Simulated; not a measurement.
# Zn2Fe4O8, a composed functional: a self-consistent calculation at fixed positions

Program: an electronic-structure code (development build), plane waves with its own PAW datasets. The cell is strained, with displaced atoms. It was generated, and needn't be a real material.

## Input

Lengths are in Å, energies in eV and positions fractional. Keys for the starting density, mixing and convergence are left out.

```yaml
crystal:
  lattice:
    - [0.032125, 4.204487, 4.165201]
    - [4.197049, 0.006736, 4.19059]
    - [4.20503, 4.237857, -0.001244]
  atoms:
    - { symbol: Zn, position: [0.003787, 0.948907, 0.032811] }
    - { symbol: Zn, position: [0.245776, 0.28516, 0.250613] }
    - { symbol: Fe, position: [0.596175, 0.63502, 0.63154] }
    - { symbol: Fe, position: [0.124608, 0.584636, 0.647232] }
    - { symbol: Fe, position: [0.634596, 0.615751, 0.144391] }
    - { symbol: Fe, position: [0.648244, 0.141005, 0.603697] }
    - { symbol: O, position: [0.364675, 0.378552, 0.364835] }
    - { symbol: O, position: [0.361485, 0.910991, 0.827626] }
    - { symbol: O, position: [0.36523, 0.387843, 0.873694] }
    - { symbol: O, position: [0.831141, 0.395664, 0.862316] }
    - { symbol: O, position: [0.876718, 0.385004, 0.366504] }
    - { symbol: O, position: [0.893066, 0.89928, 0.854874] }
    - { symbol: O, position: [0.369761, 0.867993, 0.384379] }
    - { symbol: O, position: [0.885528, 0.863493, 0.369843] }
kpoints:
  mp_grid: { grid: [4, 4, 4], shift: [0.0, 0.5, 0.5] }
magnetization:
  spin_polarized: false
scf:
  occupations: { method: fermi_dirac, width: 0.015 }
  lower_state_search: "off"
hamiltonian:
  pseudopotentials: { kind: paw }
  xc: { exchange: b88, correlation: vwn5 }
basis:
  ecutwfc: 420
```

## Result

- Free energy: -29390.0691 eV per cell, -2099.2906 eV per atom (its zero depends on the PAW datasets)
- Energy extrapolated to zero smearing: -29390.0538 eV per cell
- Valence electrons: 136
- k-points at the start of the run: 32
- Spin: not polarised

Electrons near each atom are the smooth valence density's integral over a sphere (radii in Å: Zn 1.40, Fe 1.40, O 0.95). The spheres may overlap, only waves up to 11 Å⁻¹ are summed, and the values aren't ionic charges.

| Atom | Electrons |
|---|---|
| Zn 1 | 13.45 |
| Zn 2 | 13.37 |
| Fe 3 | 16.01 |
| Fe 4 | 15.67 |
| Fe 5 | 15.60 |
| Fe 6 | 15.60 |
| O 7 | 5.84 |
| O 8 | 5.67 |
| O 9 | 5.70 |
| O 10 | 5.62 |
| O 11 | 5.74 |
| O 12 | 5.71 |
| O 13 | 5.62 |
| O 14 | 5.78 |

Long-wave Fourier components of the smooth valence density, as the integral over the cell of the density times exp(-iG·r), in electrons:

| h k l | d, Å | Re | Im |
|---|---|---|---|
| 0 0 1 | 4.859 | -11.9 | 7.77 |
| 1 1 1 | 4.857 | -6.56 | -3.77 |
| 0 1 0 | 4.847 | -15.2 | 9.10 |
| 1 0 0 | 4.808 | -7.95 | 8.22 |
| 1 0 1 | 4.218 | 5.55 | -2.57 |
| 0 1 1 | 4.185 | 0.14 | 3.42 |
| 1 1 0 | 4.178 | 2.42 | 3.93 |
| 1 1 2 | 2.985 | 16.2 | 1.96 |
| 0 1 -1 | 2.978 | 14.3 | 3.41 |
| 1 2 1 | 2.966 | 14.8 | 5.15 |
| 2 1 1 | 2.959 | 16.1 | -8.18 |
| 1 -1 0 | 2.957 | 16.3 | 1.19 |
| 1 0 -1 | 2.948 | 15.7 | 0.50 |
| 1 0 2 | 2.549 | 19.8 | 21.1 |

This state isn't known to be the ground state. Spin polarisation was switched off, and a magnetic state may lie much lower.
